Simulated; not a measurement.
# Br2O2Be2, revPBE0: a self-consistent calculation at fixed positions

Program: an electronic-structure code (development build), plane waves with its own PAW datasets. The cell is a known structure type with other elements put in, at an estimated volume. It was generated, and needn't be a real material.

## Input

Lengths are in Å, energies in eV and positions fractional. Keys for the starting density, mixing and convergence are left out.

```yaml
crystal:
  lattice:
    - [3.67398, 0.0, 0.0]
    - [0.0, 3.67398, 0.0]
    - [0.0, 0.0, 6.227397]
  atoms:
    - { symbol: Br, position: [0.0, 0.5, 0.635] }
    - { symbol: Br, position: [0.5, 0.0, 0.365] }
    - { symbol: O, position: [0.0, 0.0, 0.0] }
    - { symbol: O, position: [0.5, 0.5, 0.0] }
    - { symbol: Be, position: [0.0, 0.5, 0.18] }
    - { symbol: Be, position: [0.5, 0.0, 0.82] }
kpoints:
  mp_grid: { grid: [3, 3, 2], shift: [0, 0, 0] }
magnetization:
  spin_polarized: false
scf:
  occupations: { method: fermi_dirac }
hamiltonian:
  pseudopotentials: { kind: paw }
  xc: revpbe0
basis:
  ecutwfc: 420
```

## Result

The hybrid ran on the mesh above. Its free energy and density were then corrected to a 5×5×3 mesh, by adding the change that a revPBE run showed between the two meshes.

- Free energy: -6893.4062 eV per cell, -1148.9010 eV per atom (its zero depends on the PAW datasets)
- Valence electrons: 30
- k-points at the start of the run: 6
- Spin: not polarised

Electrons near each atom are the smooth valence density's integral over a sphere (radii in Å: Br 1.40, O 0.95, Be 1.31). The spheres may overlap, only waves up to 11 Å⁻¹ are summed, and the values aren't ionic charges.

| Atom | Electrons |
|---|---|
| Br 1 | 6.03 |
| Br 2 | 6.03 |
| O 3 | 5.44 |
| O 4 | 5.44 |
| Be 5 | 1.23 |
| Be 6 | 1.23 |

Long-wave Fourier components of the smooth valence density, as its integral over the cell times exp(-iG·r), in electrons:

| h k l | d, Å | Re | Im |
|---|---|---|---|
| 0 0 1 | 6.227 | 4.98 | 0.00 |
| 0 1 1 | 3.164 | 0.00 | -3.97 |
| 0 1 -1 | 3.164 | 0.00 | 3.97 |
| 1 0 1 | 3.164 | 0.00 | 3.97 |
| 1 0 -1 | 3.164 | 0.00 | -3.97 |
| 0 0 2 | 3.114 | 7.97 | 0.00 |
| 1 1 0 | 2.598 | 3.61 | 0.00 |
| 1 -1 0 | 2.598 | 3.61 | 0.00 |
| 1 1 1 | 2.398 | 9.41 | 0.00 |
| 1 1 -1 | 2.398 | 9.41 | 0.00 |
| 1 -1 1 | 2.398 | 9.41 | 0.00 |
| 1 -1 -1 | 2.398 | 9.41 | 0.00 |
| 0 1 2 | 2.375 | 0.00 | 3.39 |
| 0 1 -2 | 2.375 | 0.00 | -3.39 |

This state isn't known to be the ground state.
